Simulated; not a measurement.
# Ag6Na2O4, r2SCAN: a self-consistent calculation at fixed positions

Program: an electronic-structure code (development build), plane waves with its own PAW datasets. The cell matches entry 7209379 of the Crystallography Open Database, at 1.039 times its volume per atom.

## Input

Lengths are in Å, energies in eV and positions fractional. Keys for the starting density, mixing and convergence are left out.

```yaml
crystal:
  lattice:
    - [0.0, 0.0, 6.04844]
    - [6.237833, 0.0, 0.0]
    - [3.118917, 5.286308, -3.02422]
  atoms:
    - { symbol: Ag, position: [0.0, 0.0, 0.0] }
    - { symbol: Ag, position: [0.5, 0.0, 0.0] }
    - { symbol: Ag, position: [0.5, 0.0, 0.5] }
    - { symbol: Ag, position: [0.0, 0.0, 0.5] }
    - { symbol: Ag, position: [0.0, 0.5, 0.5] }
    - { symbol: Ag, position: [0.5, 0.5, 0.5] }
    - { symbol: Na, position: [0.25, 0.5, 0.0] }
    - { symbol: Na, position: [0.75, 0.5, 0.0] }
    - { symbol: O, position: [0.1103, 0.1786, 0.2206] }
    - { symbol: O, position: [0.8897, 0.8214, 0.7794] }
    - { symbol: O, position: [0.3897, 0.3992, 0.7794] }
    - { symbol: O, position: [0.6103, 0.6008, 0.2206] }
kpoints:
  mp_grid: { grid: [4, 4, 4], shift: [0.0, 0.0, 0.0] }
magnetization:
  spin_polarized: false
scf:
  occupations: { method: fermi_dirac }
  lower_state_search: "off"
hamiltonian:
  pseudopotentials: { kind: paw }
  xc: r2scan
basis:
  ecutwfc: 500
```

## Result

- Free energy: -50871.5377 eV per cell, -4239.2948 eV per atom (its zero depends on the PAW datasets)
- Energy extrapolated to zero smearing: -50871.5370 eV per cell
- Valence electrons: 156
- k-points at the start of the run: 18
- Spin: not polarised

Electrons near each atom are the smooth valence density's integral over a sphere (radii in Å: Ag 1.40, Na 1.40, O 0.95). The spheres may overlap, only waves up to 11 Å⁻¹ are summed, and the values aren't ionic charges.

| Atom | Electrons |
|---|---|
| Ag 1 | 18.03 |
| Ag 2 | 18.03 |
| Ag 3 | 18.07 |
| Ag 4 | 18.07 |
| Ag 5 | 18.07 |
| Ag 6 | 18.07 |
| Na 7 | 8.45 |
| Na 8 | 8.45 |
| O 9 | 5.61 |
| O 10 | 5.61 |
| O 11 | 5.61 |
| O 12 | 5.61 |

Long-wave Fourier components of the smooth valence density, as its integral over the cell times exp(-iG·r), in electrons:

| h k l | d, Å | Re | Im |
|---|---|---|---|
| 0 1 0 | 5.372 | 12.9 | 0.00 |
| 0 1 1 | 5.372 | 12.9 | 0.00 |
| 0 0 1 | 5.286 | -12.9 | 0.00 |
| 1 1 1 | 3.355 | -18.2 | 0.00 |
| 1 1 -1 | 3.355 | 18.2 | 0.00 |
| 1 -1 -2 | 3.355 | -18.2 | 0.00 |
| 1 -1 0 | 3.355 | 18.2 | 0.00 |
| 0 2 1 | 3.119 | -28.3 | 0.00 |
| 0 1 2 | 3.068 | 14.3 | 0.00 |
| 0 1 -1 | 3.068 | 14.3 | 0.00 |
| 2 0 -1 | 3.024 | -20.8 | 0.00 |
| 0 2 0 | 2.686 | 79.6 | 0.00 |
| 0 2 2 | 2.686 | 79.6 | 0.00 |
| 1 2 1 | 2.681 | 5.05 | 0.00 |

This state isn't known to be the ground state.
